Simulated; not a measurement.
# PdYF4, LDA: a self-consistent calculation at fixed positions

Program: an electronic-structure code (development build), plane waves with its own PAW datasets. The cell is a known structure type with other elements put in, then strained and with its atoms displaced. It was generated, and needn't be a real material.

## Input

Lengths are in Å, energies in eV and positions fractional. Keys for the starting density, mixing and convergence are left out.

```yaml
crystal:
  lattice:
    - [2.633102, 2.829377, -0.001165]
    - [2.636761, -2.83279, -0.001658]
    - [0.002966, -0.000483, -5.543421]
  atoms:
    - { symbol: Pd, position: [0.941658, 0.033528, 0.931669] }
    - { symbol: "Y", position: [0.476487, 0.422228, 0.476462] }
    - { symbol: F, position: [0.564397, 0.998703, 0.797097] }
    - { symbol: F, position: [0.940932, 0.492143, 0.225439] }
    - { symbol: F, position: [0.434173, 0.982506, 0.197254] }
    - { symbol: F, position: [0.009736, 0.481435, 0.731989] }
kpoints:
  mp_grid: { grid: [5, 5, 3], shift: [0.5, 0.5, 0.5] }
magnetization:
  spin_polarized: false
scf:
  occupations: { method: fermi_dirac }
  lower_state_search: "off"
hamiltonian:
  pseudopotentials: { kind: paw }
  xc: lda
basis:
  ecutwfc: 420
```

## Result

- Free energy: -13766.0663 eV per cell, -2294.3444 eV per atom (its zero depends on the PAW datasets)
- Energy extrapolated to zero smearing: -13766.0237 eV per cell
- Valence electrons: 57
- k-points at the start of the run: 38
- Spin: not polarised

Electrons near each atom are the smooth valence density's integral over a sphere (radii in Å: Pd 1.40, Y 1.40, F 0.96). The spheres may overlap, only waves up to 11 Å⁻¹ are summed, and the values aren't ionic charges.

| Atom | Electrons |
|---|---|
| Pd 1 | 18.17 |
| Y 2 | 8.69 |
| F 3 | 6.96 |
| F 4 | 6.66 |
| F 5 | 6.66 |
| F 6 | 6.71 |

Long-wave Fourier components of the smooth valence density, as its integral over the cell times exp(-iG·r), in electrons:

| h k l | d, Å | Re | Im |
|---|---|---|---|
| 0 0 1 | 5.543 | 10.4 | 5.30 |
| 0 1 0 | 3.860 | 7.50 | -6.20 |
| 1 0 0 | 3.855 | 6.98 | 5.66 |
| 0 1 1 | 3.169 | 20.3 | 6.28 |
| 0 1 -1 | 3.166 | 17.2 | -5.23 |
| 1 0 1 | 3.166 | 8.98 | 11.0 |
| 1 0 -1 | 3.164 | 16.4 | -0.84 |
| 1 -1 0 | 2.831 | -6.21 | 4.14 |
| 0 0 2 | 2.772 | -6.97 | 6.54 |
| 1 1 0 | 2.635 | -4.74 | 1.37 |
| 1 -1 -1 | 2.522 | 8.79 | 3.24 |
| 1 -1 1 | 2.521 | -7.35 | 9.10 |
| 1 1 1 | 2.381 | -3.09 | 1.31 |
| 1 1 -1 | 2.379 | 8.54 | -4.17 |

This state isn't known to be the ground state.
